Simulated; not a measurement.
# Co2Fe4O8, r2SCAN: a self-consistent calculation at fixed positions

Program: an electronic-structure code (development build), plane waves with its own PAW datasets. The cell is a known structure type with other elements put in, at an estimated volume. It was generated, and needn't be a real material.

## Input

Lengths are in Å, energies in eV and positions fractional. Keys for the starting density, mixing and convergence are left out.

```yaml
crystal:
  lattice:
    - [0.0, 4.0608057, 4.0608057]
    - [4.0608057, 0.0, 4.0608057]
    - [4.0608057, 4.0608057, 0.0]
  atoms:
    - { symbol: Co, position: [0.0, 0.0, 0.0] }
    - { symbol: Co, position: [0.25, 0.25, 0.25] }
    - { symbol: Fe, position: [0.625, 0.625, 0.625] }
    - { symbol: Fe, position: [0.125, 0.625, 0.625] }
    - { symbol: Fe, position: [0.625, 0.625, 0.125] }
    - { symbol: Fe, position: [0.625, 0.125, 0.625] }
    - { symbol: O, position: [0.389, 0.389, 0.389] }
    - { symbol: O, position: [0.417, 0.861, 0.861] }
    - { symbol: O, position: [0.389, 0.389, 0.833] }
    - { symbol: O, position: [0.861, 0.417, 0.861] }
    - { symbol: O, position: [0.833, 0.389, 0.389] }
    - { symbol: O, position: [0.861, 0.861, 0.861] }
    - { symbol: O, position: [0.389, 0.833, 0.389] }
    - { symbol: O, position: [0.861, 0.861, 0.417] }
kpoints:
  mp_grid: { grid: [4, 4, 4], shift: [0.0, 0.0, 0.0] }
magnetization:
  spin_polarized: false
scf:
  occupations: { method: fermi_dirac, width: 0.0619 }
  lower_state_search: "off"
hamiltonian:
  pseudopotentials: { kind: paw }
  xc: r2scan
basis:
  ecutwfc: 500
```

## Result

- Free energy: -32748.9561 eV per cell, -2339.2111 eV per atom (its zero depends on the PAW datasets)
- Energy extrapolated to zero smearing: -32748.8790 eV per cell
- Valence electrons: 146
- k-points at the start of the run: 8
- Spin: not polarised

Electrons near each atom are the smooth valence density's integral over a sphere (radii in Å: Co 1.39, Fe 1.40, O 0.95). The spheres may overlap, only waves up to 11 Å⁻¹ are summed, and the values aren't ionic charges.

| Atom | Electrons |
|---|---|
| Co 1 | 16.81 |
| Co 2 | 16.81 |
| Fe 3 | 16.87 |
| Fe 4 | 16.87 |
| Fe 5 | 16.87 |
| Fe 6 | 16.87 |
| O 7 | 5.76 |
| O 8 | 5.76 |
| O 9 | 5.76 |
| O 10 | 5.76 |
| O 11 | 5.76 |
| O 12 | 5.76 |
| O 13 | 5.76 |
| O 14 | 5.76 |

Long-wave Fourier components of the smooth valence density, as its integral over the cell times exp(-iG·r), in electrons:

| h k l | d, Å | Re | Im |
|---|---|---|---|
| 0 0 1 | 4.689 | -8.53 | 8.53 |
| 0 1 0 | 4.689 | -8.53 | 8.53 |
| 1 0 0 | 4.689 | -8.53 | 8.53 |
| 1 1 1 | 4.689 | -8.53 | -8.53 |
| 0 1 -1 | 2.871 | 25.4 | 0.00 |
| 1 0 -1 | 2.871 | 25.4 | 0.00 |
| 1 1 2 | 2.871 | 25.4 | 0.00 |
| 1 -1 0 | 2.871 | 25.4 | 0.00 |
| 1 2 1 | 2.871 | 25.4 | 0.00 |
| 2 1 1 | 2.871 | 25.4 | 0.00 |
| 1 1 -1 | 2.449 | 24.3 | -24.3 |
| 1 2 0 | 2.449 | 24.3 | 24.3 |
| 2 1 0 | 2.449 | 24.3 | 24.3 |
| 2 2 1 | 2.449 | 24.3 | -24.3 |

This state isn't known to be the ground state.
